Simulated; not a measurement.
# ReF6Rb2, r2SCAN with spin-orbit coupling: a self-consistent calculation at fixed positions

Program: an electronic-structure code (development build), plane waves with its own PAW datasets. The cell is strained, with displaced atoms. It was generated, and needn't be a real material.

## Input

Lengths are in Å, energies in eV and positions fractional. Keys for the starting density, mixing and convergence are left out.

```yaml
crystal:
  lattice:
    - [3.007312, 5.100385, -0.10128]
    - [-2.882346, 5.028236, 0.057902]
    - [-0.125317, -0.019717, 4.681906]
  atoms:
    - { symbol: Re, position: [0.945836, 0.000932, 0.038664] }
    - { symbol: F, position: [0.304066, 0.839506, 0.244387] }
    - { symbol: F, position: [0.876967, 0.301124, 0.171605] }
    - { symbol: F, position: [0.848866, 0.825753, 0.196386] }
    - { symbol: F, position: [0.157208, 0.163083, 0.760129] }
    - { symbol: F, position: [0.138017, 0.693108, 0.778101] }
    - { symbol: F, position: [0.67943, 0.139794, 0.796542] }
    - { symbol: Rb, position: [0.386848, 0.280879, 0.294248] }
    - { symbol: Rb, position: [0.640233, 0.691662, 0.678805] }
kpoints:
  mp_grid: { grid: [4, 4, 4], shift: [0.0, 0.5, 0.0] }
magnetization:
  noncollinear: true
  spin_orbit: true
scf:
  occupations: { method: fermi_dirac }
hamiltonian:
  pseudopotentials: { kind: paw_fr }
  xc: r2scan
basis:
  ecutwfc: 500
```

## Result

- Free energy: -22263.1320 eV per cell, -2473.6813 eV per atom (its zero depends on the PAW datasets)
- Energy extrapolated to zero smearing: -22263.0489 eV per cell
- Valence electrons: 75
- k-points at the start of the run: 32
- Spin: spinor wavefunctions, with every site's spin moment under 0.01 μB

Electrons near each atom are the smooth valence density's integral over a sphere (radii in Å: Re 1.40, F 0.96, Rb 1.40). The spheres may overlap, only waves up to 11 Å⁻¹ are summed, and the values aren't ionic charges.

| Atom | Electrons |
|---|---|
| Re 1 | 16.23 |
| F 2 | 6.76 |
| F 3 | 6.92 |
| F 4 | 7.12 |
| F 5 | 6.71 |
| F 6 | 6.74 |
| F 7 | 6.94 |
| Rb 8 | 7.49 |
| Rb 9 | 7.49 |

Long-wave Fourier components of the smooth valence density, as the integral over the cell of the density times exp(-iG·r), in electrons:

| h k l | d, Å | Re | Im |
|---|---|---|---|
| 1 0 0 | 5.141 | 13.1 | 3.46 |
| 1 1 0 | 5.063 | 11.6 | 4.14 |
| 0 1 0 | 5.033 | 17.6 | 0.22 |
| 0 0 1 | 4.677 | 15.1 | -2.04 |
| 1 0 -1 | 3.550 | 13.1 | 7.59 |
| 0 1 1 | 3.501 | 11.1 | -4.51 |
| 1 1 -1 | 3.448 | 12.2 | 7.61 |
| 1 1 1 | 3.423 | 11.0 | 2.01 |
| 1 0 1 | 3.375 | 14.7 | 4.34 |
| 0 1 -1 | 3.356 | 10.4 | 0.19 |
| 2 1 0 | 2.959 | 3.16 | 1.78 |
| 1 -1 0 | 2.941 | 4.73 | 1.67 |
| 1 2 0 | 2.897 | 4.50 | 4.82 |
| 2 0 0 | 2.570 | -6.24 | 3.76 |

A later search on this cell and these settings reached a lower state, so the state above isn't the ground state.
